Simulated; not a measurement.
# Tl, a composed functional: a self-consistent calculation at fixed positions

Program: an electronic-structure code (development build), plane waves with its own PAW datasets. The system is an isolated atom, molecule or cluster in a periodic box.

## Input

Lengths are in Å, energies in eV and positions fractional. Keys for the starting density, mixing and convergence are left out.

```yaml
crystal:
  lattice:
    - [8.362618, 0.0, 0.0]
    - [0.0, 11.338349, 0.0]
    - [0.0, 0.0, 9.038237]
  atoms:
    - { symbol: Tl, position: [0.39129, 0.503157, 0.015025] }
kpoints:
  mp_grid: { grid: [1, 1, 1], shift: [0.0, 0.0, 0.0] }
magnetization:
  spin_polarized: false
scf:
  occupations: { method: gaussian, width: 0.0318 }
  lower_state_search: "off"
hamiltonian:
  pseudopotentials: { kind: paw }
  xc:
    exchange: { pbe: { weight: 1.0, kappa: 0.869, mu: 0.1071 } }
    correlation: { pbe: { weight: 1.0, beta: 0.0597 } }
basis:
  ecutwfc: 420
```

## Result

- Free energy: -11253.1771 eV per cell, -11253.1771 eV per atom (its zero depends on the PAW datasets)
- Energy extrapolated to zero smearing: -11253.1630 eV per cell
- Valence electrons: 13
- k-points at the start of the run: 1
- Spin: not polarised

Electrons near each atom are the smooth valence density's integral over a sphere (radii in Å: Tl 1.40). The spheres may overlap, only waves up to 11 Å⁻¹ are summed, and the values aren't ionic charges.

| Atom | Electrons |
|---|---|
| Tl 1 | 11.15 |

Long-wave Fourier components of the smooth valence density, as its integral over the cell times exp(-iG·r), in electrons:

| h k l | d, Å | Re | Im |
|---|---|---|---|
| 0 1 0 | 11.338 | -12.2 | 0.24 |
| 0 0 1 | 9.038 | 11.9 | -1.12 |
| 1 0 0 | 8.363 | -9.20 | -7.49 |
| 0 1 1 | 7.067 | -11.2 | 1.28 |
| 0 1 -1 | 7.067 | -11.2 | -0.84 |
| 1 1 0 | 6.730 | 8.83 | 6.90 |
| 1 -1 0 | 6.730 | 8.55 | 7.24 |
| 1 0 1 | 6.138 | -9.11 | -6.08 |
| 1 0 -1 | 6.138 | -7.81 | -7.68 |
| 0 2 0 | 5.669 | 10.3 | -0.41 |
| 1 1 1 | 5.398 | 8.75 | 5.60 |
| 1 1 -1 | 5.398 | 7.55 | 7.14 |
| 1 -1 1 | 5.398 | 8.53 | 5.94 |
| 1 -1 -1 | 5.398 | 7.26 | 7.44 |

This state isn't known to be the ground state.
